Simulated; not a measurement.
# InDyAg2, r2SCAN: a self-consistent calculation at fixed positions

Program: an electronic-structure code (development build), plane waves with its own PAW datasets. The cell is a known structure type with other elements put in, then strained and with its atoms displaced. It was generated, and needn't be a real material.

## Input

Lengths are in Å, energies in eV and positions fractional. Keys for the starting density, mixing and convergence are left out.

```yaml
crystal:
  lattice:
    - [-0.039861, 3.718742, 3.50516]
    - [3.504049, 0.182575, 3.282724]
    - [3.596438, 3.588695, 0.090186]
  atoms:
    - { symbol: In, position: [0.48718, 0.451959, 0.505742] }
    - { symbol: Dy, position: [0.001399, 0.99117, 0.992388] }
    - { symbol: Ag, position: [0.252135, 0.240968, 0.252885] }
    - { symbol: Ag, position: [0.767023, 0.728126, 0.781198] }
kpoints:
  mp_grid: { grid: [4, 5, 5], shift: [0.0, 0.5, 0.0] }
magnetization:
  spin_polarized: false
scf:
  occupations: { method: fermi_dirac }
  lower_state_search: standard
hamiltonian:
  pseudopotentials: { kind: paw }
  xc: r2scan
basis:
  ecutwfc: 500
```

## Result

- Free energy: -31434.3783 eV per cell, -7858.5946 eV per atom (its zero depends on the PAW datasets)
- Energy extrapolated to zero smearing: -31434.1995 eV per cell
- Valence electrons: 71
- k-points at the start of the run: 51
- Spin: not polarised

Electrons near each atom are the smooth valence density's integral over a sphere (radii in Å: In 1.40, Dy 1.40, Ag 1.40). The spheres may overlap, only waves up to 11 Å⁻¹ are summed, and the values aren't ionic charges.

| Atom | Electrons |
|---|---|
| In 1 | 11.51 |
| Dy 2 | 17.87 |
| Ag 3 | 18.15 |
| Ag 4 | 18.17 |

Long-wave Fourier components of the smooth valence density, as its integral over the cell times exp(-iG·r), in electrons:

| h k l | d, Å | Re | Im |
|---|---|---|---|
| 1 0 0 | 4.184 | 7.14 | -1.00 |
| 1 1 1 | 4.115 | 3.27 | -1.59 |
| 0 0 1 | 3.971 | 8.20 | 0.78 |
| 0 1 0 | 3.832 | 4.71 | -2.03 |
| 0 1 1 | 3.568 | -5.82 | 4.03 |
| 1 0 1 | 3.551 | -4.83 | 5.59 |
| 1 1 0 | 3.337 | -6.01 | 2.71 |
| 2 1 1 | 2.550 | 38.5 | 0.75 |
| 1 1 2 | 2.539 | 38.3 | -0.31 |
| 1 -1 0 | 2.495 | 38.2 | -5.44 |
| 1 0 -1 | 2.486 | 38.5 | 1.13 |
| 1 2 1 | 2.391 | 35.7 | 5.70 |
| 0 1 -1 | 2.329 | 35.2 | 6.03 |
| 2 1 2 | 2.189 | 8.80 | -1.77 |

This state isn't known to be the ground state.
